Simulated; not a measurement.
# Pb2N2Ir, r2SCAN: a self-consistent calculation at fixed positions

Program: an electronic-structure code (development build), plane waves with its own PAW datasets. The cell is a crystal's, with a point defect. It was generated, and needn't be a real material.

## Input

Lengths are in Å, energies in eV and positions fractional. Keys for the starting density, mixing and convergence are left out.

```yaml
crystal:
  lattice:
    - [3.984819, 0.039178, 0.018935]
    - [-1.95848, 3.520455, -0.042445]
    - [0.030298, -0.060929, 6.581527]
  atoms:
    - { symbol: Pb, position: [0.3688, 0.652225, 0.99756] }
    - { symbol: Pb, position: [0.683095, 0.350216, 0.558878] }
    - { symbol: "N", position: [0.323985, 0.703583, 0.407517] }
    - { symbol: "N", position: [0.545973, 0.25644, 0.8696] }
    - { symbol: Ir, position: [0.033125, 0.976165, 0.633418] }
kpoints:
  mp_grid: { grid: [5, 5, 3], shift: [0.0, 0.5, 0.0] }
magnetization:
  spin_polarized: false
scf:
  occupations: { method: methfessel_paxton, width: 0.0131 }
  lower_state_search: "off"
hamiltonian:
  pseudopotentials: { kind: paw }
  xc: r2scan
basis:
  ecutwfc: 500
```

## Result

- Free energy: -36550.1125 eV per cell, -7310.0225 eV per atom (its zero depends on the PAW datasets)
- Energy extrapolated to zero smearing: -36550.1124 eV per cell
- Valence electrons: 55
- k-points at the start of the run: 38
- Spin: not polarised

Electrons near each atom are the smooth valence density's integral over a sphere (radii in Å: Pb 1.40, N 1.02, Ir 1.40). The spheres may overlap, only waves up to 11 Å⁻¹ are summed, and the values aren't ionic charges.

| Atom | Electrons |
|---|---|
| Pb 1 | 11.97 |
| Pb 2 | 12.79 |
| N 3 | 4.46 |
| N 4 | 4.78 |
| Ir 5 | 16.45 |

Long-wave Fourier components of the smooth valence density, as its integral over the cell times exp(-iG·r), in electrons:

| h k l | d, Å | Re | Im |
|---|---|---|---|
| 0 0 1 | 6.580 | -10.1 | 16.6 |
| 0 1 0 | 3.539 | 0.05 | 1.58 |
| 1 0 0 | 3.501 | -3.43 | -3.12 |
| 1 -1 0 | 3.443 | 0.93 | -4.16 |
| 0 0 2 | 3.290 | 14.2 | -9.12 |
| 0 1 -1 | 3.142 | -11.8 | -0.34 |
| 0 1 1 | 3.093 | -0.95 | 12.2 |
| 1 0 -1 | 3.092 | -6.70 | -12.3 |
| 1 0 1 | 3.090 | -13.5 | -2.81 |
| 1 -1 1 | 3.073 | 5.69 | 18.3 |
| 1 -1 -1 | 3.029 | -11.7 | 5.15 |
| 0 1 -2 | 2.433 | -5.30 | 8.51 |
| 1 -1 2 | 2.400 | -10.0 | -4.57 |
| 1 0 -2 | 2.399 | -10.1 | 8.52 |

This state isn't known to be the ground state.
